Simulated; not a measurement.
# IPLa2, PBE: a self-consistent calculation at fixed positions

Program: an electronic-structure code (development build), plane waves with its own PAW datasets. The cell is a known structure type with other elements put in, then strained and with its atoms displaced. It was generated, and needn't be a real material.

## Input

Lengths are in Å, energies in eV and positions fractional. Keys for the starting density, mixing and convergence are left out.

```yaml
crystal:
  lattice:
    - [2.119628, 3.642751, -0.000793]
    - [-2.129843, 3.648648, -0.009492]
    - [0.019623, -2.441538, 7.853297]
  atoms:
    - { symbol: I, position: [0.997496, 0.000613, 0.004868] }
    - { symbol: P, position: [0.511038, 0.511568, 0.504199] }
    - { symbol: La, position: [0.261577, 0.208129, 0.694033] }
    - { symbol: La, position: [0.758544, 0.761537, 0.289674] }
kpoints:
  mp_grid: { grid: [5, 5, 3], shift: [0.0, 0.5, 0.0] }
magnetization:
  spin_polarized: false
scf:
  occupations: { method: fermi_dirac }
  lower_state_search: "off"
hamiltonian:
  pseudopotentials: { kind: paw }
  xc: pbe
basis:
  ecutwfc: 420
```

## Result

- Free energy: -20774.5361 eV per cell, -5193.6340 eV per atom (its zero depends on the PAW datasets)
- Energy extrapolated to zero smearing: -20774.4973 eV per cell
- Valence electrons: 44
- k-points at the start of the run: 38
- Spin: not polarised

Electrons near each atom are the smooth valence density's integral over a sphere (radii in Å: I 1.40, P 1.39, La 1.40). The spheres may overlap, only waves up to 11 Å⁻¹ are summed, and the values aren't ionic charges.

| Atom | Electrons |
|---|---|
| I 1 | 15.17 |
| P 2 | 4.65 |
| La 3 | 8.28 |
| La 4 | 8.25 |

Long-wave Fourier components of the smooth valence density, as its integral over the cell times exp(-iG·r), in electrons:

| h k l | d, Å | Re | Im |
|---|---|---|---|
| 0 0 1 | 7.850 | 5.53 | -0.65 |
| 0 0 2 | 3.925 | 5.64 | -1.91 |
| 0 1 0 | 3.629 | 10.9 | 0.32 |
| 1 0 0 | 3.624 | 8.97 | 0.38 |
| 1 1 -1 | 3.604 | 10.5 | 0.77 |
| 0 1 -1 | 3.514 | 3.85 | -0.25 |
| 1 0 -1 | 3.499 | 4.32 | 1.54 |
| 1 1 0 | 3.480 | 3.90 | -0.54 |
| 1 0 1 | 3.116 | 20.5 | -0.44 |
| 0 1 1 | 3.111 | 19.9 | 0.54 |
| 1 1 -2 | 3.103 | 19.9 | 0.04 |
| 0 1 -2 | 2.905 | 11.3 | 0.58 |
| 1 0 -2 | 2.890 | 12.3 | 0.07 |
| 1 1 1 | 2.879 | 11.4 | 0.38 |

This state isn't known to be the ground state.
